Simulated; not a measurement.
# B4Ho2C4, PBEsol: a self-consistent calculation at fixed positions

Program: an electronic-structure code (development build), plane waves with its own PAW datasets. The cell is a known structure type with other elements put in, then strained and with its atoms displaced. It was generated, and needn't be a real material.

## Input

Lengths are in Å, energies in eV and positions fractional. Keys for the starting density, mixing and convergence are left out.

```yaml
crystal:
  lattice:
    - [5.317746, 0.081616, 0.052061]
    - [0.081616, 5.192367, -0.053076]
    - [0.034231, -0.034898, 3.516125]
  atoms:
    - { symbol: B, position: [0.338063, 0.87599, 0.564462] }
    - { symbol: B, position: [0.157698, 0.352987, 0.478886] }
    - { symbol: B, position: [0.633456, 0.142573, 0.523118] }
    - { symbol: B, position: [0.855396, 0.622611, 0.522004] }
    - { symbol: Ho, position: [0.005449, 0.002243, 0.025229] }
    - { symbol: Ho, position: [0.495437, 0.498738, 0.97562] }
    - { symbol: C, position: [0.15511, 0.689855, 0.441731] }
    - { symbol: C, position: [0.343108, 0.14029, 0.537291] }
    - { symbol: C, position: [0.820908, 0.350491, 0.486613] }
    - { symbol: C, position: [0.674763, 0.808618, 0.510642] }
kpoints:
  mp_grid: { grid: [4, 4, 5], shift: [0.0, 0.0, 0.5] }
magnetization:
  spin_polarized: false
scf:
  occupations: { method: fermi_dirac, width: 0.0209 }
  lower_state_search: "off"
hamiltonian:
  pseudopotentials: { kind: paw }
  xc: pbesol
basis:
  ecutwfc: 420
```

## Result

- Free energy: -24009.8314 eV per cell, -2400.9831 eV per atom (its zero depends on the PAW datasets)
- Energy extrapolated to zero smearing: -24009.7782 eV per cell
- Valence electrons: 70
- k-points at the start of the run: 42
- Spin: not polarised

Electrons near each atom are the smooth valence density's integral over a sphere (radii in Å: B 1.15, Ho 1.40, C 1.06). The spheres may overlap, only waves up to 11 Å⁻¹ are summed, and the values aren't ionic charges.

| Atom | Electrons |
|---|---|
| B 1 | 4.17 |
| B 2 | 3.50 |
| B 3 | 3.79 |
| B 4 | 4.44 |
| Ho 5 | 19.22 |
| Ho 6 | 19.21 |
| C 7 | 4.25 |
| C 8 | 4.65 |
| C 9 | 4.39 |
| C 10 | 4.28 |

Long-wave Fourier components of the smooth valence density, as its integral over the cell times exp(-iG·r), in electrons:

| h k l | d, Å | Re | Im |
|---|---|---|---|
| 1 0 0 | 5.315 | -0.14 | -1.03 |
| 0 1 0 | 5.190 | 0.17 | 0.19 |
| 1 1 0 | 3.773 | 25.5 | -1.11 |
| 1 -1 0 | 3.656 | 25.1 | -2.43 |
| 0 0 1 | 3.515 | 12.2 | 0.46 |
| 1 0 1 | 2.959 | -0.11 | -6.85 |
| 0 1 -1 | 2.939 | -0.51 | 2.25 |
| 1 0 -1 | 2.905 | 0.30 | 4.28 |
| 0 1 1 | 2.883 | 0.31 | -3.42 |
| 2 0 0 | 2.658 | 19.0 | -0.19 |
| 0 2 0 | 2.595 | 19.7 | -0.31 |
| 1 1 -1 | 2.573 | 26.9 | 1.58 |
| 1 1 1 | 2.571 | 28.1 | -0.47 |
| 1 -1 1 | 2.571 | 27.7 | 2.13 |

This state isn't known to be the ground state.
